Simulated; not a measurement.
# Pr4Sn2Zn10, PBE: a self-consistent calculation at fixed positions

Program: an electronic-structure code (development build), plane waves with its own PAW datasets. The cell matches entry 4335664 of the Crystallography Open Database, at 0.983 times its volume per atom.

## Input

Lengths are in Å, energies in eV and positions fractional. Keys for the starting density, mixing and convergence are left out.

```yaml
crystal:
  lattice:
    - [4.450663, 0.0, 0.0]
    - [2.225331, -8.235854, 0.0]
    - [0.0, 0.0, -9.024138]
  atoms:
    - { symbol: Pr, position: [0.79501, 0.40998, 0.75] }
    - { symbol: Pr, position: [0.20499, 0.59002, 0.25] }
    - { symbol: Pr, position: [0.0, 0.0, 0.0] }
    - { symbol: Pr, position: [0.0, 0.0, 0.5] }
    - { symbol: Sn, position: [0.44456, 0.11088, 0.75] }
    - { symbol: Sn, position: [0.55544, 0.88912, 0.25] }
    - { symbol: Zn, position: [0.18568, 0.62864, 0.89143] }
    - { symbol: Zn, position: [0.81432, 0.37136, 0.39143] }
    - { symbol: Zn, position: [0.81432, 0.37136, 0.10857] }
    - { symbol: Zn, position: [0.18568, 0.62864, 0.60857] }
    - { symbol: Zn, position: [0.34375, 0.3125, 0.98334] }
    - { symbol: Zn, position: [0.65625, 0.6875, 0.48334] }
    - { symbol: Zn, position: [0.65625, 0.6875, 0.01666] }
    - { symbol: Zn, position: [0.34375, 0.3125, 0.51666] }
    - { symbol: Zn, position: [0.6043, 0.7914, 0.75] }
    - { symbol: Zn, position: [0.3957, 0.2086, 0.25] }
kpoints:
  mp_grid: { grid: [4, 3, 2], shift: [0.0, 0.5, 0.5] }
magnetization:
  spin_polarized: false
scf:
  occupations: { method: fermi_dirac }
  lower_state_search: "off"
hamiltonian:
  pseudopotentials: { kind: paw }
  xc: pbe
basis:
  ecutwfc: 420
```

## Result

- Free energy: -72981.6533 eV per cell, -4561.3533 eV per atom (its zero depends on the PAW datasets)
- Energy extrapolated to zero smearing: -72980.7025 eV per cell
- Valence electrons: 200
- k-points at the start of the run: 7
- Spin: not polarised

Electrons near each atom are the smooth valence density's integral over a sphere (radii in Å: Pr 1.40, Sn 1.40, Zn 1.40). The spheres may overlap, only waves up to 11 Å⁻¹ are summed, and the values aren't ionic charges.

| Atom | Electrons |
|---|---|
| Pr 1 | 10.48 |
| Pr 2 | 10.48 |
| Pr 3 | 10.36 |
| Pr 4 | 10.36 |
| Sn 5 | 12.45 |
| Sn 6 | 12.45 |
| Zn 7 | 11.39 |
| Zn 8 | 11.39 |
| Zn 9 | 11.39 |
| Zn 10 | 11.39 |
| Zn 11 | 11.43 |
| Zn 12 | 11.43 |
| Zn 13 | 11.43 |
| Zn 14 | 11.43 |
| Zn 15 | 11.28 |
| Zn 16 | 11.28 |

Long-wave Fourier components of the smooth valence density, as its integral over the cell times exp(-iG·r), in electrons:

| h k l | d, Å | Re | Im |
|---|---|---|---|
| 0 1 0 | 8.236 | -19.7 | 0.00 |
| 0 1 1 | 6.083 | -10.0 | 0.00 |
| 0 1 -1 | 6.083 | 10.0 | 0.00 |
| 0 0 2 | 4.512 | 6.01 | 0.00 |
| 1 0 0 | 4.297 | -20.7 | 0.00 |
| 1 1 0 | 4.297 | -20.7 | 0.00 |
| 0 2 0 | 4.118 | -20.0 | 0.00 |
| 0 1 2 | 3.957 | -11.8 | 0.00 |
| 0 1 -2 | 3.957 | -11.8 | 0.00 |
| 1 0 1 | 3.879 | 6.11 | 0.00 |
| 1 0 -1 | 3.879 | -6.11 | 0.00 |
| 1 1 1 | 3.879 | -6.11 | 0.00 |
| 1 1 -1 | 3.879 | 6.11 | 0.00 |
| 0 2 1 | 3.746 | 17.6 | 0.00 |

This state isn't known to be the ground state.
